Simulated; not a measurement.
# Ba2Pt4, r2SCAN: a self-consistent calculation at fixed positions

Program: an electronic-structure code (development build), plane waves with its own PAW datasets. The cell is a known structure type with other elements put in, at an estimated volume. It was generated, and needn't be a real material.

## Input

Lengths are in Å, energies in eV and positions fractional. Keys for the starting density, mixing and convergence are left out.

```yaml
crystal:
  lattice:
    - [0.0, 4.066904, 4.066904]
    - [4.066904, 0.0, 4.066904]
    - [4.066904, 4.066904, 0.0]
  atoms:
    - { symbol: Ba, position: [0.0, 0.0, 0.0] }
    - { symbol: Ba, position: [0.25, 0.25, 0.25] }
    - { symbol: Pt, position: [0.625, 0.625, 0.625] }
    - { symbol: Pt, position: [0.125, 0.625, 0.625] }
    - { symbol: Pt, position: [0.625, 0.625, 0.125] }
    - { symbol: Pt, position: [0.625, 0.125, 0.625] }
kpoints:
  mp_grid: { grid: [4, 4, 4], shift: [0.0, 0.0, 0.0] }
magnetization:
  spin_polarized: false
scf:
  occupations: { method: fermi_dirac }
  lower_state_search: "off"
hamiltonian:
  pseudopotentials: { kind: paw }
  xc: r2scan
basis:
  ecutwfc: 500
```

## Result

- Free energy: -62081.2807 eV per cell, -10346.8801 eV per atom (its zero depends on the PAW datasets)
- Energy extrapolated to zero smearing: -62081.2467 eV per cell
- Valence electrons: 92
- k-points at the start of the run: 8
- Spin: not polarised

Electrons near each atom are the smooth valence density's integral over a sphere (radii in Å: Ba 1.40, Pt 1.40). The spheres may overlap, only waves up to 11 Å⁻¹ are summed, and the values aren't ionic charges.

| Atom | Electrons |
|---|---|
| Ba 1 | 7.43 |
| Ba 2 | 7.43 |
| Pt 3 | 16.93 |
| Pt 4 | 16.93 |
| Pt 5 | 16.93 |
| Pt 6 | 16.93 |

Long-wave Fourier components of the smooth valence density, as its integral over the cell times exp(-iG·r), in electrons:

| h k l | d, Å | Re | Im |
|---|---|---|---|
| 0 0 1 | 4.696 | -14.5 | 14.5 |
| 0 1 0 | 4.696 | -14.5 | 14.5 |
| 1 0 0 | 4.696 | -14.5 | 14.5 |
| 1 1 1 | 4.696 | -14.5 | -14.5 |
| 0 1 -1 | 2.876 | 6.07 | 0.00 |
| 1 0 -1 | 2.876 | 6.07 | 0.00 |
| 1 1 2 | 2.876 | 6.07 | 0.00 |
| 1 2 1 | 2.876 | 6.07 | 0.00 |
| 1 -1 0 | 2.876 | 6.07 | 0.00 |
| 2 1 1 | 2.876 | 6.07 | 0.00 |
| 0 1 2 | 2.452 | 14.5 | 14.5 |
| 0 2 1 | 2.452 | 14.5 | 14.5 |
| 1 0 2 | 2.452 | 14.5 | 14.5 |
| 1 1 -1 | 2.452 | 14.5 | -14.5 |

This state isn't known to be the ground state.
